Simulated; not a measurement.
# SrHfF3, PBE: a self-consistent calculation at fixed positions

Program: an electronic-structure code (development build), plane waves with its own PAW datasets. The cell is a known structure type with other elements put in, at an estimated volume. It was generated, and needn't be a real material.

## Input

Lengths are in Å, energies in eV and positions fractional. Keys for the starting density, mixing and convergence are left out.

```yaml
crystal:
  lattice:
    - [4.231916, 0.0, 0.0]
    - [0.0, 4.231916, 0.0]
    - [0.0, 0.0, 4.231916]
  atoms:
    - { symbol: Sr, position: [0.0, 0.0, 0.0] }
    - { symbol: Hf, position: [0.5, 0.5, 0.5] }
    - { symbol: F, position: [0.5, 0.5, 0.0] }
    - { symbol: F, position: [0.0, 0.5, 0.5] }
    - { symbol: F, position: [0.5, 0.0, 0.5] }
kpoints:
  mp_grid: { grid: [4, 4, 4], shift: [0.0, 0.0, 0.0] }
magnetization:
  spin_polarized: false
scf:
  occupations: { method: tetrahedron }
  lower_state_search: "off"
hamiltonian:
  pseudopotentials: { kind: paw }
  xc: pbe
basis:
  ecutwfc: 420
```

## Result

- Free energy: -21692.2068 eV per cell, -4338.4414 eV per atom (its zero depends on the PAW datasets)
- Valence electrons: 57
- k-points at the start of the run: 10
- Spin: not polarised

Electrons near each atom are the smooth valence density's integral over a sphere (radii in Å: Sr 1.40, Hf 1.40, F 0.96). The spheres may overlap, only waves up to 11 Å⁻¹ are summed, and the values aren't ionic charges.

| Atom | Electrons |
|---|---|
| Sr 1 | 8.08 |
| Hf 2 | 24.44 |
| F 3 | 6.76 |
| F 4 | 6.76 |
| F 5 | 6.76 |

Long-wave Fourier components of the smooth valence density, as its integral over the cell times exp(-iG·r), in electrons:

| h k l | d, Å | Re | Im |
|---|---|---|---|
| 0 0 1 | 4.232 | -20.5 | 0.00 |
| 0 1 0 | 4.232 | -20.5 | 0.00 |
| 1 0 0 | 4.232 | -20.5 | 0.00 |
| 0 1 1 | 2.992 | 16.6 | 0.00 |
| 0 1 -1 | 2.992 | 16.6 | 0.00 |
| 1 0 1 | 2.992 | 16.6 | 0.00 |
| 1 0 -1 | 2.992 | 16.6 | 0.00 |
| 1 1 0 | 2.992 | 16.6 | 0.00 |
| 1 -1 0 | 2.992 | 16.6 | 0.00 |
| 1 1 1 | 2.443 | 2.83 | 0.00 |
| 1 1 -1 | 2.443 | 2.83 | 0.00 |
| 1 -1 1 | 2.443 | 2.83 | 0.00 |
| 1 -1 -1 | 2.443 | 2.83 | 0.00 |
| 0 0 2 | 2.116 | 28.2 | 0.00 |

This state isn't known to be the ground state.
